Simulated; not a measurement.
# Cu2Te2, r2SCAN: a self-consistent calculation at fixed positions

Program: an electronic-structure code (development build), plane waves with its own PAW datasets. The cell matches entry 9011846 of the Crystallography Open Database, at 0.980 times its volume per atom.

## Input

Lengths are in Å, energies in eV and positions fractional. Keys for the starting density, mixing and convergence are left out.

```yaml
crystal:
  lattice:
    - [3.079582, 0.0, 0.0]
    - [0.0, 3.993522, 0.0]
    - [0.0, 0.0, 6.814816]
  atoms:
    - { symbol: Cu, position: [0.0, 0.5, 0.449] }
    - { symbol: Cu, position: [0.5, 0.0, 0.551] }
    - { symbol: Te, position: [0.0, 0.0, 0.223] }
    - { symbol: Te, position: [0.5, 0.5, 0.777] }
kpoints:
  mp_grid: { grid: [6, 5, 3], shift: [0.5, 0.5, 0.5] }
magnetization:
  spin_polarized: false
scf:
  occupations: { method: methfessel_paxton, width: 0.1513 }
  lower_state_search: "off"
hamiltonian:
  pseudopotentials: { kind: paw }
  xc: r2scan
basis:
  ecutwfc: 500
```

## Result

- Free energy: -27252.3540 eV per cell, -6813.0885 eV per atom (its zero depends on the PAW datasets)
- Energy extrapolated to zero smearing: -27252.3532 eV per cell
- Valence electrons: 70
- k-points at the start of the run: 18
- Spin: not polarised

Electrons near each atom are the smooth valence density's integral over a sphere (radii in Å: Cu 1.40, Te 1.40). The spheres may overlap, only waves up to 11 Å⁻¹ are summed, and the values aren't ionic charges.

| Atom | Electrons |
|---|---|
| Cu 1 | 18.78 |
| Cu 2 | 18.78 |
| Te 3 | 14.20 |
| Te 4 | 14.20 |

Long-wave Fourier components of the smooth valence density, as its integral over the cell times exp(-iG·r), in electrons:

| h k l | d, Å | Re | Im |
|---|---|---|---|
| 0 0 1 | 6.815 | -29.2 | 0.00 |
| 0 1 1 | 3.446 | 0.00 | -10.8 |
| 0 1 -1 | 3.446 | 0.00 | 10.8 |
| 0 0 2 | 3.407 | 5.05 | 0.00 |
| 1 0 1 | 2.806 | 0.00 | -26.3 |
| 1 0 -1 | 2.806 | 0.00 | 26.3 |
| 0 1 2 | 2.592 | 0.00 | -21.6 |
| 0 1 -2 | 2.592 | 0.00 | 21.6 |
| 1 1 0 | 2.439 | -10.9 | 0.00 |
| 1 -1 0 | 2.439 | -10.9 | 0.00 |
| 1 1 1 | 2.296 | 26.3 | 0.00 |
| 1 1 -1 | 2.296 | 26.3 | 0.00 |
| 1 -1 1 | 2.296 | 26.3 | 0.00 |
| 1 -1 -1 | 2.296 | 26.3 | 0.00 |

This state isn't known to be the ground state.
